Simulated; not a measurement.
# V4F12K4, r2SCAN +U: a self-consistent calculation at fixed positions

Program: an electronic-structure code (development build), plane waves with its own PAW datasets. The cell is strained, with displaced atoms. It was generated, and needn't be a real material.

## Input

Lengths are in Å, energies in eV and positions fractional. Keys for the starting density, mixing and convergence are left out.

```yaml
crystal:
  lattice:
    - [8.09008, 0.000808, -0.010529]
    - [0.000808, 8.126563, -0.021062]
    - [-0.005265, -0.010531, 4.032092]
  atoms:
    - { symbol: V, position: [0.230582, 0.239903, 0.512923], spin: 2.0 }
    - { symbol: V, position: [0.241798, 0.742386, 0.520403], spin: -2.0 }
    - { symbol: V, position: [0.764846, 0.254896, 0.516636], spin: -2.0 }
    - { symbol: V, position: [0.768342, 0.769208, 0.475271], spin: 2.0 }
    - { symbol: F, position: [0.26495, 0.274721, 0.993001] }
    - { symbol: F, position: [0.24281, 0.754026, 0.009754] }
    - { symbol: F, position: [0.760155, 0.244628, 0.011653] }
    - { symbol: F, position: [0.754945, 0.720391, 0.997905] }
    - { symbol: F, position: [0.998078, 0.233056, 0.497646] }
    - { symbol: F, position: [0.980195, 0.751613, 0.548036] }
    - { symbol: F, position: [0.497576, 0.25194, 0.518814] }
    - { symbol: F, position: [0.492445, 0.746577, 0.499009] }
    - { symbol: F, position: [0.238513, 0.039274, 0.489259] }
    - { symbol: F, position: [0.259879, 0.520088, 0.516931] }
    - { symbol: F, position: [0.766398, 0.991661, 0.526208] }
    - { symbol: F, position: [0.738522, 0.521667, 0.477876] }
    - { symbol: K, position: [0.986056, 0.011, 0.966881] }
    - { symbol: K, position: [0.99514, 0.50793, 0.969535] }
    - { symbol: K, position: [0.473791, 0.001459, 0.974271] }
    - { symbol: K, position: [0.514201, 0.481834, 0.013248] }
kpoints:
  mp_grid: { grid: [3, 3, 5], shift: [0.0, 0.5, 0.5] }
magnetization:
  spin_polarized: true
scf:
  occupations: { method: methfessel_paxton, width: 0.1474 }
hamiltonian:
  pseudopotentials: { kind: paw }
  xc: r2scan
  hubbard: { sites: [{ species: V, l: d, u_eff: 3.72 }], projectors: atomic }
basis:
  ecutwfc: 500
```

## Result

- Free energy: -27570.2693 eV per cell, -1378.5135 eV per atom (its zero depends on the PAW datasets)
- Energy extrapolated to zero smearing: -27570.2693 eV per cell
- Valence electrons: 172
- k-points at the start of the run: 23
- Spin: collinear
- Total spin moment of the cell: about 0.0 μB

Electrons near each atom are the smooth valence density's integral over a sphere (radii in Å: V 1.40, F 0.96, K 1.40). The spheres may overlap, only waves up to 11 Å⁻¹ are summed, and the values aren't ionic charges. The spin moments are the program's own, from other spheres that don't overlap.

| Atom | Electrons | Spin moment, μB |
|---|---|---|
| V 1 | 13.60 | 1.79 |
| V 2 | 12.69 | -2.02 |
| V 3 | 12.43 | -2.12 |
| V 4 | 13.35 | 1.93 |
| F 5 | 6.79 | 0.02 |
| F 6 | 6.80 | -0.02 |
| F 7 | 6.81 | -0.02 |
| F 8 | 6.80 | 0.02 |
| F 9 | 6.87 | 0.00 |
| F 10 | 6.89 | 0.02 |
| F 11 | 6.76 | 0.00 |
| F 12 | 6.76 | -0.01 |
| F 13 | 6.94 | 0.04 |
| F 14 | 6.82 | -0.02 |
| F 15 | 6.85 | 0.03 |
| F 16 | 6.78 | 0.00 |
| K 17 | 7.88 | 0.00 |
| K 18 | 7.86 | 0.00 |
| K 19 | 7.84 | 0.00 |
| K 20 | 7.86 | 0.00 |

Long-wave Fourier components of the smooth valence density, as its integral over the cell times exp(-iG·r), in electrons:

| h k l | d, Å | Re | Im |
|---|---|---|---|
| 0 1 0 | 8.127 | -0.27 | -0.67 |
| 1 0 0 | 8.090 | 5.06 | 0.83 |
| 1 1 0 | 5.734 | 1.14 | 0.18 |
| 1 -1 0 | 5.733 | 5.56 | -1.27 |
| 0 2 0 | 4.063 | -39.5 | -6.72 |
| 2 0 0 | 4.045 | -38.7 | 7.59 |
| 0 0 1 | 4.032 | -38.8 | 6.92 |
| 1 2 0 | 3.631 | -6.80 | -2.94 |
| 1 -2 0 | 3.631 | 0.26 | 4.49 |
| 2 1 0 | 3.622 | -0.52 | 2.42 |
| 2 -1 0 | 3.621 | 2.84 | 5.62 |
| 0 1 -1 | 3.619 | -3.98 | -2.91 |
| 1 0 -1 | 3.612 | -5.89 | -2.93 |
| 1 0 1 | 3.605 | -0.65 | 3.04 |

This state isn't known to be the ground state.
